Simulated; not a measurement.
# Na2O2Hg, PBEsol: a self-consistent calculation at fixed positions

Program: an electronic-structure code (development build), plane waves with its own PAW datasets. The cell is strained, with displaced atoms. It was generated, and needn't be a real material.

## Input

Lengths are in Å, energies in eV and positions fractional. Keys for the starting density, mixing and convergence are left out.

```yaml
crystal:
  lattice:
    - [0.048427, 3.369441, -0.040645]
    - [3.438039, 0.048427, 0.008927]
    - [1.72584, 1.788128, -6.56277]
  atoms:
    - { symbol: Na, position: [0.308395, 0.309285, 0.362664] }
    - { symbol: Na, position: [0.673417, 0.659322, 0.65362] }
    - { symbol: O, position: [0.155512, 0.142611, 0.690104] }
    - { symbol: O, position: [0.866141, 0.880154, 0.301573] }
    - { symbol: Hg, position: [0.004541, 0.989022, 0.998513] }
kpoints:
  mp_grid: { grid: [6, 5, 3], shift: [0.0, 0.5, 0.0] }
magnetization:
  spin_polarized: false
scf:
  occupations: { method: gaussian, width: 0.0175 }
  lower_state_search: "off"
hamiltonian:
  pseudopotentials: { kind: paw }
  xc: pbesol
basis:
  ecutwfc: 420
```

## Result

- Free energy: -17741.7467 eV per cell, -3548.3493 eV per atom (its zero depends on the PAW datasets)
- Energy extrapolated to zero smearing: -17741.7467 eV per cell
- Valence electrons: 50
- k-points at the start of the run: 46
- Spin: not polarised

Electrons near each atom are the smooth valence density's integral over a sphere (radii in Å: Na 1.40, O 0.95, Hg 1.40). The spheres may overlap, only waves up to 11 Å⁻¹ are summed, and the values aren't ionic charges.

| Atom | Electrons |
|---|---|
| Na 1 | 8.51 |
| Na 2 | 8.44 |
| O 3 | 5.59 |
| O 4 | 5.59 |
| Hg 5 | 18.81 |

Long-wave Fourier components of the smooth valence density, as the integral over the cell of the density times exp(-iG·r), in electrons:

| h k l | d, Å | Re | Im |
|---|---|---|---|
| 0 0 1 | 6.545 | 3.75 | 0.57 |
| 0 1 0 | 3.329 | 13.7 | -0.17 |
| 0 1 1 | 3.320 | 11.8 | 0.58 |
| 1 0 1 | 3.281 | 11.9 | -0.50 |
| 0 0 2 | 3.273 | 2.42 | 0.22 |
| 1 0 0 | 3.243 | 13.4 | -1.11 |
| 0 1 -1 | 2.708 | 16.1 | 3.30 |
| 1 0 2 | 2.698 | 15.7 | -0.55 |
| 0 1 2 | 2.692 | 15.5 | 1.11 |
| 1 0 -1 | 2.635 | 15.5 | 1.63 |
| 1 1 1 | 2.441 | 29.4 | 0.94 |
| 1 -1 0 | 2.372 | 28.8 | -1.42 |
| 1 1 2 | 2.297 | -1.17 | 0.50 |
| 1 1 0 | 2.277 | 0.96 | -0.60 |

This state isn't known to be the ground state.
